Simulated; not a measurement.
# NaZn4Bi3, r2SCAN with spin-orbit coupling: a self-consistent calculation at fixed positions

Program: an electronic-structure code (development build), plane waves with its own PAW datasets. The cell is a known structure type with other elements put in, at an estimated volume. It was generated, and needn't be a real material.

## Input

Lengths are in Å, energies in eV and positions fractional. Keys for the starting density, mixing and convergence are left out.

```yaml
crystal:
  lattice:
    - [2.243065, 3.885096, 0.0]
    - [-2.243065, 3.885096, 0.0]
    - [0.0, -2.590064, 11.785406]
  atoms:
    - { symbol: Na, position: [0.5, 0.5, 0.5] }
    - { symbol: Zn, position: [0.09206, 0.09206, 0.27618] }
    - { symbol: Zn, position: [0.90794, 0.90794, 0.72382] }
    - { symbol: Zn, position: [0.3006, 0.3006, 0.9018] }
    - { symbol: Zn, position: [0.6994, 0.6994, 0.0982] }
    - { symbol: Bi, position: [0.22599, 0.22599, 0.67797] }
    - { symbol: Bi, position: [0.77401, 0.77401, 0.32203] }
    - { symbol: Bi, position: [0.0, 0.0, 0.0] }
kpoints:
  mp_grid: { grid: [5, 5, 2], shift: [0.5, 0.5, 0.5] }
magnetization:
  noncollinear: true
  spin_orbit: true
scf:
  occupations: { method: fermi_dirac }
hamiltonian:
  pseudopotentials: { kind: paw_fr }
  xc: r2scan
basis:
  ecutwfc: 500
```

## Result

- Free energy: -51914.3204 eV per cell, -6489.2900 eV per atom (its zero depends on the PAW datasets)
- Energy extrapolated to zero smearing: -51914.3036 eV per cell
- Valence electrons: 102
- k-points at the start of the run: 15
- Spin: spinor wavefunctions, with every site's spin moment under 0.01 μB

Electrons near each atom are the smooth valence density's integral over a sphere (radii in Å: Na 1.40, Zn 1.40, Bi 1.40). The spheres may overlap, only waves up to 11 Å⁻¹ are summed, and the values aren't ionic charges.

| Atom | Electrons |
|---|---|
| Na 1 | 8.23 |
| Zn 2 | 11.20 |
| Zn 3 | 11.20 |
| Zn 4 | 11.10 |
| Zn 5 | 11.10 |
| Bi 6 | 13.13 |
| Bi 7 | 13.13 |
| Bi 8 | 13.00 |

Long-wave Fourier components of the smooth valence density, as its integral over the cell times exp(-iG·r), in electrons:

| h k l | d, Å | Re | Im |
|---|---|---|---|
| 0 0 1 | 11.785 | 8.26 | 0.00 |
| 0 0 2 | 5.893 | -8.19 | 0.00 |
| 0 0 3 | 3.929 | 26.5 | 0.00 |
| 0 1 0 | 3.862 | 15.7 | 0.00 |
| 1 0 0 | 3.862 | 15.7 | 0.00 |
| 1 1 -1 | 3.862 | 15.7 | 0.00 |
| 0 1 -1 | 3.795 | -9.42 | 0.00 |
| 1 0 -1 | 3.795 | -9.42 | 0.00 |
| 1 1 0 | 3.795 | -9.40 | 0.00 |
| 0 1 1 | 3.557 | 24.8 | 0.00 |
| 1 0 1 | 3.557 | 24.8 | 0.00 |
| 1 1 -2 | 3.557 | 24.8 | 0.00 |
| 0 1 -2 | 3.405 | -20.9 | 0.00 |
| 1 0 -2 | 3.405 | -20.9 | 0.00 |

This state isn't known to be the ground state.
